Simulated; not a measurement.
# Ag2Te4In2, a composed functional: a self-consistent calculation at fixed positions

Program: an electronic-structure code (development build), plane waves with its own PAW datasets. The cell is a known structure type with other elements put in, then strained and with its atoms displaced. It was generated, and needn't be a real material.

## Input

Lengths are in Å, energies in eV and positions fractional. Keys for the starting density, mixing and convergence are left out.

```yaml
crystal:
  lattice:
    - [0.031764, 6.297153, -0.054729]
    - [6.172012, 0.031764, -0.11046]
    - [3.212402, 3.219214, -6.485405]
  atoms:
    - { symbol: Ag, position: [0.989926, 0.014043, 0.010618] }
    - { symbol: Ag, position: [0.754053, 0.271477, 0.490761] }
    - { symbol: Te, position: [0.375151, 0.33568, 0.757665] }
    - { symbol: Te, position: [0.682136, 0.153806, 0.241065] }
    - { symbol: Te, position: [0.886099, 0.921533, 0.75153] }
    - { symbol: Te, position: [0.085634, 0.613375, 0.263471] }
    - { symbol: In, position: [0.515605, 0.498238, 0.02512] }
    - { symbol: In, position: [0.232507, 0.740483, 0.530289] }
kpoints:
  mp_grid: { grid: [2, 2, 2], shift: [0, 0, 0] }
magnetization:
  spin_polarized: false
scf:
  occupations: { method: cold, width: 0.0606 }
hamiltonian:
  pseudopotentials: { kind: paw }
  xc:
    exchange: pbe
    correlation: pbe
    exx: { coeff: 0.259, omega: 0.131 }
basis:
  ecutwfc: 420
```

## Result

The hybrid ran on the mesh above. Its free energy and density were then corrected to a 3×4×3 mesh, by adding the change that a PBE run showed between the two meshes.

- Free energy: -54331.0827 eV per cell, -6791.3853 eV per atom (its zero depends on the PAW datasets)
- Valence electrons: 128
- k-points at the start of the run: 8
- Spin: not polarised

Electrons near each atom are the smooth valence density's integral over a sphere (radii in Å: Ag 1.40, Te 1.40, In 1.40). The spheres may overlap, only waves up to 11 Å⁻¹ are summed, and the values aren't ionic charges.

| Atom | Electrons |
|---|---|
| Ag 1 | 18.37 |
| Ag 2 | 18.45 |
| Te 3 | 14.23 |
| Te 4 | 14.31 |
| Te 5 | 14.22 |
| Te 6 | 14.26 |
| In 7 | 11.39 |
| In 8 | 11.33 |

Long-wave Fourier components of the smooth valence density, as its integral over the cell times exp(-iG·r), in electrons:

| h k l | d, Å | Re | Im |
|---|---|---|---|
| 0 0 1 | 6.399 | 0.47 | -1.74 |
| 1 0 1 | 5.688 | 12.2 | -7.80 |
| 0 1 1 | 5.635 | 9.76 | 10.6 |
| 1 0 0 | 5.612 | 14.2 | 12.8 |
| 0 1 0 | 5.482 | 5.42 | -14.8 |
| 1 1 1 | 4.428 | -0.92 | -2.79 |
| 1 -1 0 | 4.385 | -0.41 | -1.14 |
| 1 1 2 | 3.706 | 39.9 | -50.4 |
| 1 -1 -1 | 3.639 | 45.9 | -36.3 |
| 1 -1 1 | 3.595 | 46.2 | 42.6 |
| 1 1 0 | 3.580 | 48.5 | 38.1 |
| 0 1 2 | 3.568 | 4.63 | -3.03 |
| 1 0 2 | 3.560 | 0.15 | 6.01 |
| 1 0 -1 | 3.504 | -4.25 | 0.32 |

This state isn't known to be the ground state.
